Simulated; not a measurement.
# Cu4Pb2O4, PBE: a self-consistent calculation at fixed positions

Program: an electronic-structure code (development build), plane waves with its own PAW datasets. The cell matches entry 1535315 of the Crystallography Open Database, at 1.043 times its volume per atom.

## Input

Lengths are in Å, energies in eV and positions fractional. Keys for the starting density, mixing and convergence are left out.

```yaml
crystal:
  lattice:
    - [4.169656, 4.203581, 0.0]
    - [4.169656, -4.203581, 0.0]
    - [4.130761, 0.0, -4.488857]
  atoms:
    - { symbol: Cu, position: [0.0, 0.0, 0.0] }
    - { symbol: Cu, position: [0.0, 0.0, 0.5] }
    - { symbol: Pb, position: [0.3725, 0.6275, 0.75] }
    - { symbol: Pb, position: [0.6275, 0.3725, 0.25] }
    - { symbol: O, position: [0.3541, 0.9875, 0.7899] }
    - { symbol: O, position: [0.0125, 0.6459, 0.7101] }
    - { symbol: O, position: [0.6459, 0.0125, 0.2101] }
    - { symbol: O, position: [0.9875, 0.3541, 0.2899] }
    - { symbol: Cu, position: [0.5, 0.0, 0.0] }
    - { symbol: Cu, position: [0.0, 0.5, 0.5] }
kpoints:
  mp_grid: { grid: [4, 4, 4], shift: [0.0, 0.0, 0.0] }
magnetization:
  spin_polarized: false
scf:
  occupations: { method: fermi_dirac }
  lower_state_search: "off"
hamiltonian:
  pseudopotentials: { kind: paw }
  xc: pbe
basis:
  ecutwfc: 420
```

## Result

- Free energy: -52580.1576 eV per cell, -5258.0158 eV per atom (its zero depends on the PAW datasets)
- Energy extrapolated to zero smearing: -52580.1562 eV per cell
- Valence electrons: 128
- k-points at the start of the run: 24
- Spin: not polarised

Electrons near each atom are the smooth valence density's integral over a sphere (radii in Å: Cu 1.40, Pb 1.40, O 0.95). The spheres may overlap, only waves up to 11 Å⁻¹ are summed, and the values aren't ionic charges.

| Atom | Electrons |
|---|---|
| Cu 1 | 18.79 |
| Cu 2 | 18.79 |
| Pb 3 | 11.93 |
| Pb 4 | 11.93 |
| O 5 | 5.66 |
| O 6 | 5.66 |
| O 7 | 5.66 |
| O 8 | 5.66 |
| Cu 9 | 18.83 |
| Cu 10 | 18.83 |

Long-wave Fourier components of the smooth valence density, as the integral over the cell of the density times exp(-iG·r), in electrons:

| h k l | d, Å | Re | Im |
|---|---|---|---|
| 0 1 0 | 4.957 | 23.3 | 0.00 |
| 1 0 0 | 4.957 | 23.3 | 0.00 |
| 0 1 1 | 4.929 | 13.9 | 0.00 |
| 1 0 1 | 4.929 | -13.9 | 0.00 |
| 1 -1 0 | 4.204 | -14.4 | 0.00 |
| 1 -1 1 | 3.068 | -2.26 | 0.00 |
| 1 -1 -1 | 3.068 | 2.26 | 0.00 |
| 1 1 0 | 3.068 | 5.46 | 0.00 |
| 1 1 2 | 3.042 | 0.54 | 0.00 |
| 0 2 1 | 2.960 | 24.4 | 0.00 |
| 2 0 1 | 2.960 | -24.4 | 0.00 |
| 0 1 -1 | 2.677 | 47.0 | 0.00 |
| 1 0 -1 | 2.677 | -47.0 | 0.00 |
| 0 1 2 | 2.664 | 36.6 | 0.00 |

This state isn't known to be the ground state.
